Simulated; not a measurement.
# Lu3Si3Mn3, r2SCAN: a self-consistent calculation at fixed positions

Program: an electronic-structure code (development build), plane waves with its own PAW datasets. The cell is a known structure type with other elements put in, then strained and with its atoms displaced. It was generated, and needn't be a real material.

## Input

Lengths are in Å, energies in eV and positions fractional. Keys for the starting density, mixing and convergence are left out.

```yaml
crystal:
  lattice:
    - [3.357984, 5.907988, -0.055817]
    - [-3.38524, 5.923725, -0.082164]
    - [0.016079, -0.048616, 4.142859]
  atoms:
    - { symbol: Lu, position: [0.581931, 0.423078, 0.509352] }
    - { symbol: Lu, position: [0.435007, 0.992015, 0.492768] }
    - { symbol: Lu, position: [0.008146, 0.573012, 0.479533] }
    - { symbol: Si, position: [0.010022, 0.990024, 0.46252] }
    - { symbol: Si, position: [0.315649, 0.350202, 0.985097] }
    - { symbol: Si, position: [0.674923, 0.650776, 0.999107] }
    - { symbol: Mn, position: [0.238117, 0.76389, 0.008983] }
    - { symbol: Mn, position: [0.762339, 0.980498, 0.987232] }
    - { symbol: Mn, position: [0.009569, 0.24108, 0.984664] }
kpoints:
  mp_grid: { grid: [3, 3, 4], shift: [0.5, 0.0, 0.5] }
magnetization:
  spin_polarized: false
scf:
  occupations: { method: fermi_dirac }
  lower_state_search: "off"
hamiltonian:
  pseudopotentials: { kind: paw }
  xc: r2scan
basis:
  ecutwfc: 500
```

## Result

- Free energy: -57861.1444 eV per cell, -6429.0160 eV per atom (its zero depends on the PAW datasets)
- Energy extrapolated to zero smearing: -57860.8998 eV per cell
- Valence electrons: 132
- k-points at the start of the run: 18
- Spin: not polarised

Electrons near each atom are the smooth valence density's integral over a sphere (radii in Å: Lu 1.40, Si 1.40, Mn 1.40). The spheres may overlap, only waves up to 11 Å⁻¹ are summed, and the values aren't ionic charges.

| Atom | Electrons |
|---|---|
| Lu 1 | 22.89 |
| Lu 2 | 22.88 |
| Lu 3 | 22.96 |
| Si 4 | 3.39 |
| Si 5 | 3.48 |
| Si 6 | 3.51 |
| Mn 7 | 14.44 |
| Mn 8 | 14.32 |
| Mn 9 | 14.39 |

Long-wave Fourier components of the smooth valence density, as the integral over the cell of the density times exp(-iG·r), in electrons:

| h k l | d, Å | Re | Im |
|---|---|---|---|
| 1 1 0 | 5.915 | -4.21 | 0.05 |
| 0 1 0 | 5.870 | -2.64 | 2.45 |
| 1 0 0 | 5.847 | -1.60 | -0.10 |
| 0 0 1 | 4.142 | -21.1 | -1.14 |
| 1 1 -1 | 3.431 | 20.9 | -3.16 |
| 0 1 -1 | 3.414 | 20.4 | 0.07 |
| 1 2 0 | 3.410 | -29.7 | -10.4 |
| 2 1 0 | 3.397 | -26.1 | 11.5 |
| 1 0 -1 | 3.388 | 27.0 | 0.44 |
| 1 0 1 | 3.372 | 22.3 | -3.30 |
| 1 -1 0 | 3.372 | -27.3 | -8.97 |
| 1 1 1 | 3.356 | 22.6 | 2.37 |
| 0 1 1 | 3.355 | 27.0 | 1.58 |
| 2 2 0 | 2.957 | 25.9 | -3.24 |

This state isn't known to be the ground state. Spin polarisation was switched off, and a magnetic state may lie much lower.
